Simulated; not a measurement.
# Ni3V, PBE with spin-orbit coupling: a self-consistent calculation at fixed positions

Program: an electronic-structure code (development build), plane waves with its own PAW datasets. The cell matches entry 1539396 of the Crystallography Open Database, at 0.970 times its volume per atom.

## Input

Lengths are in Å, energies in eV and positions fractional. Keys for the starting density, mixing and convergence are left out.

```yaml
crystal:
  lattice:
    - [0.0, 3.486614, 0.0]
    - [3.486614, 0.0, 0.0]
    - [1.743307, 1.743307, -3.55591]
  atoms:
    - { symbol: Ni, position: [0.5, 0.5, 0.0], spin: 2, spin_axis: [0.40289, 0.40289, -0.8218] }
    - { symbol: V, position: [0.0, 0.0, 0.0], spin: -2, spin_axis: [0.40289, 0.40289, -0.8218] }
    - { symbol: Ni, position: [0.75, 0.25, 0.5], spin: 2, spin_axis: [0.40289, 0.40289, -0.8218] }
    - { symbol: Ni, position: [0.25, 0.75, 0.5], spin: -2, spin_axis: [0.40289, 0.40289, -0.8218] }
kpoints:
  mp_grid: { grid: [6, 6, 5], shift: [0.5, 0.5, 0.5] }
magnetization:
  noncollinear: true
  spin_orbit: true
scf:
  occupations: { method: methfessel_paxton, width: 0.0327 }
hamiltonian:
  pseudopotentials: { kind: paw_fr }
  xc: pbe
basis:
  ecutwfc: 420
```

## Result

- Free energy: -20433.5448 eV per cell, -5108.3862 eV per atom (its zero depends on the PAW datasets)
- Energy extrapolated to zero smearing: -20433.5446 eV per cell
- Valence electrons: 67
- k-points at the start of the run: 105
- Spin: spinor wavefunctions, with every site's spin moment under 0.01 μB

Electrons near each atom are the smooth valence density's integral over a sphere (radii in Å: Ni 1.38, V 1.40). The spheres may overlap, only waves up to 11 Å⁻¹ are summed, and the values aren't ionic charges.

| Atom | Electrons |
|---|---|
| Ni 1 | 18.26 |
| V 2 | 12.67 |
| Ni 3 | 18.21 |
| Ni 4 | 18.21 |

Long-wave Fourier components of the smooth valence density, as its integral over the cell times exp(-iG·r), in electrons:

| h k l | d, Å | Re | Im |
|---|---|---|---|
| 0 0 1 | 3.556 | -5.34 | 0.00 |
| 0 1 0 | 3.131 | -5.32 | 0.00 |
| 0 1 1 | 3.131 | -5.32 | 0.00 |
| 1 0 0 | 3.131 | -5.32 | 0.00 |
| 1 0 1 | 3.131 | -5.32 | 0.00 |
| 1 1 1 | 2.465 | -5.13 | 0.00 |
| 1 -1 0 | 2.465 | -5.14 | 0.00 |
| 1 1 0 | 2.026 | 37.3 | 0.00 |
| 1 1 2 | 2.026 | 37.3 | 0.00 |
| 1 -1 1 | 2.026 | 37.3 | 0.00 |
| 1 -1 -1 | 2.026 | 37.3 | 0.00 |
| 0 1 2 | 1.960 | -4.76 | 0.00 |
| 0 1 -1 | 1.960 | -4.76 | 0.00 |
| 1 0 2 | 1.960 | -4.76 | 0.00 |

This state isn't known to be the ground state.
